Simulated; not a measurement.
# P3B3O12, PBE: a self-consistent calculation at fixed positions

Program: an electronic-structure code (development build), plane waves with its own PAW datasets. The cell is a slab in vacuum. It was generated, and needn't be a real material.

## Input

Lengths are in Å, energies in eV and positions fractional. Keys for the starting density, mixing and convergence are left out.

```yaml
crystal:
  lattice:
    - [4.635643, 0.0, 0.0]
    - [2.112758, -3.873412, 0.0]
    - [0.0, 0.0, 18.982818]
  atoms:
    - { symbol: P, position: [0.816561, 0.839177, 0.086148] }
    - { symbol: P, position: [0.382123, 0.594441, 0.277496] }
    - { symbol: P, position: [0.020343, 0.264494, 0.47814] }
    - { symbol: B, position: [0.187776, 0.20563, 0.046615] }
    - { symbol: B, position: [0.755137, 0.88468, 0.239077] }
    - { symbol: B, position: [0.295653, 0.645074, 0.425009] }
    - { symbol: O, position: [0.777567, 0.060353, 0.167883] }
    - { symbol: O, position: [0.463247, 0.693865, 0.358001] }
    - { symbol: O, position: [0.972395, 0.446516, 0.547141] }
    - { symbol: O, position: [0.9533, 0.083346, 0.030054] }
    - { symbol: O, position: [0.515455, 0.782183, 0.22982] }
    - { symbol: O, position: [0.150211, 0.477312, 0.409302] }
    - { symbol: O, position: [0.494044, 0.922057, 0.062637] }
    - { symbol: O, position: [0.060878, 0.585369, 0.263211] }
    - { symbol: O, position: [0.686216, 0.319491, 0.448864] }
    - { symbol: O, position: [0.095949, 0.498764, 0.093161] }
    - { symbol: O, position: [0.682093, 0.210864, 0.281954] }
    - { symbol: O, position: [0.294486, 0.89669, 0.475429] }
kpoints:
  mp_grid: { grid: [5, 5, 1], shift: [0.5, 0.0, 0.0] }
magnetization:
  spin_polarized: false
scf:
  occupations: { method: fermi_dirac }
  lower_state_search: "off"
hamiltonian:
  pseudopotentials: { kind: paw }
  xc: pbe
basis:
  ecutwfc: 420
```

## Result

- Free energy: -9544.7640 eV per cell, -530.2647 eV per atom (its zero depends on the PAW datasets)
- Energy extrapolated to zero smearing: -9544.6622 eV per cell
- Valence electrons: 96
- k-points at the start of the run: 13
- Spin: not polarised

Electrons near each atom are the smooth valence density's integral over a sphere (radii in Å: P 1.39, B 1.15, O 0.95). The spheres may overlap, only waves up to 11 Å⁻¹ are summed, and the values aren't ionic charges.

| Atom | Electrons |
|---|---|
| P 1 | 8.78 |
| P 2 | 8.76 |
| P 3 | 8.87 |
| B 4 | 4.51 |
| B 5 | 4.71 |
| B 6 | 5.14 |
| O 7 | 5.72 |
| O 8 | 5.81 |
| O 9 | 5.76 |
| O 10 | 5.78 |
| O 11 | 6.08 |
| O 12 | 5.99 |
| O 13 | 6.15 |
| O 14 | 5.99 |
| O 15 | 5.84 |
| O 16 | 6.08 |
| O 17 | 5.92 |
| O 18 | 6.03 |

Long-wave Fourier components of the smooth valence density, as its integral over the cell times exp(-iG·r), in electrons:

| h k l | d, Å | Re | Im |
|---|---|---|---|
| 0 0 1 | 18.983 | -8.97 | -51.4 |
| 0 0 2 | 9.491 | 11.5 | -2.70 |
| 0 0 3 | 6.328 | -4.35 | -12.8 |
| 0 0 4 | 4.746 | 15.6 | -8.14 |
| 1 0 0 | 4.070 | 3.96 | 1.02 |
| 1 0 1 | 3.979 | 5.76 | 12.7 |
| 1 0 -1 | 3.979 | -1.23 | 1.01 |
| 1 1 0 | 3.884 | 0.01 | -1.41 |
| 0 1 0 | 3.873 | -3.42 | 2.93 |
| 1 1 1 | 3.805 | 0.67 | 5.68 |
| 1 1 -1 | 3.805 | -13.6 | 11.4 |
| 0 0 5 | 3.797 | -5.82 | -24.6 |
| 0 1 1 | 3.795 | 24.8 | 3.19 |
| 0 1 -1 | 3.795 | 10.4 | 0.52 |

This state isn't known to be the ground state.
